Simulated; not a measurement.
# Nb2P2S2, PBEsol with spin-orbit coupling: a self-consistent calculation at fixed positions

Program: an electronic-structure code (development build), plane waves with its own PAW datasets. The cell is strained, with displaced atoms. It was generated, and needn't be a real material.

## Input

Lengths are in Å, energies in eV and positions fractional. Keys for the starting density, mixing and convergence are left out.

```yaml
crystal:
  lattice:
    - [0.006256, -0.002946, 4.767851]
    - [3.464717, -0.002312, 0.004552]
    - [1.725237, 6.008124, -2.385354]
  atoms:
    - { symbol: Nb, position: [0.614621, 0.882067, 0.243367], spin: 1, spin_axis: [0.25786, 0.898, -0.35652] }
    - { symbol: Nb, position: [0.376133, 0.134609, 0.748319], spin: 1, spin_axis: [0.25786, 0.898, -0.35652] }
    - { symbol: P, position: [0.235205, 0.501574, 0.996097] }
    - { symbol: P, position: [0.773631, 0.499668, 0.000739] }
    - { symbol: S, position: [0.214639, 0.789124, 0.428401] }
    - { symbol: S, position: [0.786738, 0.200749, 0.575291] }
kpoints:
  mp_grid: { grid: [4, 5, 3], shift: [0.0, 0.0, 0.0] }
magnetization:
  noncollinear: true
  spin_orbit: true
scf:
  occupations: { method: fermi_dirac }
hamiltonian:
  pseudopotentials: { kind: paw_fr }
  xc: pbesol
total_charge: 2
basis:
  ecutwfc: 420
```

## Result

- Free energy: -12273.1679 eV per cell, -2045.5280 eV per atom (its zero depends on the PAW datasets)
- Energy extrapolated to zero smearing: -12273.1505 eV per cell
- Valence electrons: 46
- k-points at the start of the run: 60
- Spin: spinor wavefunctions, with every site's spin moment under 0.01 μB

Electrons near each atom are the smooth valence density's integral over a sphere (radii in Å: Nb 1.40, P 1.39, S 1.32). The spheres may overlap, only waves up to 11 Å⁻¹ are summed, and the values aren't ionic charges.

| Atom | Electrons |
|---|---|
| Nb 1 | 11.09 |
| Nb 2 | 11.11 |
| P 3 | 4.63 |
| P 4 | 4.56 |
| S 5 | 5.16 |
| S 6 | 5.14 |

Long-wave Fourier components of the smooth valence density, as its integral over the cell times exp(-iG·r), in electrons:

| h k l | d, Å | Re | Im |
|---|---|---|---|
| 0 0 1 | 6.008 | -0.69 | 0.18 |
| 1 0 -1 | 4.434 | -10.4 | -0.04 |
| 1 0 0 | 4.430 | -11.1 | -0.43 |
| 0 1 0 | 3.330 | 7.83 | -0.49 |
| 0 1 1 | 3.328 | 7.63 | -0.29 |
| 1 0 -2 | 3.069 | 6.52 | -0.31 |
| 1 0 1 | 3.065 | 6.12 | 0.55 |
| 0 0 2 | 3.004 | -6.79 | -0.70 |
| 1 1 0 | 2.806 | -8.13 | 0.44 |
| 1 -1 -1 | 2.799 | -8.09 | -0.79 |
| 0 1 -1 | 2.622 | -12.8 | 0.54 |
| 0 1 2 | 2.619 | -12.2 | -0.05 |
| 1 1 -1 | 2.544 | -3.03 | -0.12 |
| 1 1 1 | 2.541 | -4.19 | -0.04 |

This state isn't known to be the ground state.
